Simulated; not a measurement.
# Cd4Ti2, r2SCAN +U: a self-consistent calculation at fixed positions

Program: an electronic-structure code (development build), plane waves with its own PAW datasets. The cell is a known structure type with other elements put in, at an estimated volume. It was generated, and needn't be a real material.

## Input

Lengths are in Å, energies in eV and positions fractional. Keys for the starting density, mixing and convergence are left out.

```yaml
crystal:
  lattice:
    - [2.191778, 3.796269, 0.0]
    - [-2.191778, 3.796269, 0.0]
    - [0.0, 0.0, 6.811791]
  atoms:
    - { symbol: Cd, position: [0.3333, 0.3334, 0.04] }
    - { symbol: Cd, position: [0.6666, 0.6667, 0.54] }
    - { symbol: Cd, position: [0.3333, 0.3334, 0.46] }
    - { symbol: Cd, position: [0.6667, 0.6667, 0.96] }
    - { symbol: Ti, position: [0.0, 0.0, 0.25] }
    - { symbol: Ti, position: [0.0, 0.0, 0.75] }
kpoints:
  mp_grid: { grid: [5, 5, 3], shift: [0.0, 0.0, 0.0] }
magnetization:
  spin_polarized: false
scf:
  occupations: { method: fermi_dirac }
  lower_state_search: "off"
hamiltonian:
  pseudopotentials: { kind: paw }
  xc: r2scan
  hubbard: { projectors: atomic, sites: [{ species: Ti, l: d, u_eff: 4.88 }] }
basis:
  ecutwfc: 500
```

## Result

- Free energy: -38068.8770 eV per cell, -6344.8128 eV per atom (its zero depends on the PAW datasets)
- Energy extrapolated to zero smearing: -38068.8154 eV per cell
- Valence electrons: 104
- k-points at the start of the run: 24
- Spin: not polarised

Electrons near each atom are the smooth valence density's integral over a sphere (radii in Å: Cd 1.40, Ti 1.40). The spheres may overlap, only waves up to 11 Å⁻¹ are summed, and the values aren't ionic charges.

| Atom | Electrons |
|---|---|
| Cd 1 | 19.13 |
| Cd 2 | 19.13 |
| Cd 3 | 19.13 |
| Cd 4 | 19.13 |
| Ti 5 | 10.52 |
| Ti 6 | 10.52 |

Eigenvalues of the Hubbard occupation matrices (for one spin):

- Ti 5 3d: 0.24 0.24 0.41 0.41 0.48
- Ti 6 3d: 0.24 0.24 0.41 0.41 0.48

Long-wave Fourier components of the smooth valence density, as its integral over the cell times exp(-iG·r), in electrons:

| h k l | d, Å | Re | Im |
|---|---|---|---|
| 0 1 0 | 3.796 | -13.8 | 0.01 |
| 1 0 0 | 3.796 | -13.8 | 0.00 |
| 1 1 0 | 3.796 | -13.8 | 0.00 |
| 0 0 2 | 3.406 | 35.6 | 0.00 |
| 0 1 1 | 3.316 | -12.4 | 0.00 |
| 0 1 -1 | 3.316 | 12.4 | 0.00 |
| 1 1 1 | 3.316 | 12.4 | 0.00 |
| 1 1 -1 | 3.316 | -12.4 | 0.01 |
| 1 0 1 | 3.316 | -12.4 | 0.00 |
| 1 0 -1 | 3.316 | 12.4 | 0.01 |
| 0 1 2 | 2.535 | -32.9 | 0.01 |
| 0 1 -2 | 2.535 | -32.9 | 0.01 |
| 1 0 2 | 2.535 | -32.9 | 0.00 |
| 1 0 -2 | 2.535 | -32.8 | -0.01 |

A later search on this cell and these settings reached a state 266 meV per atom lower, so the state above isn't the ground state.
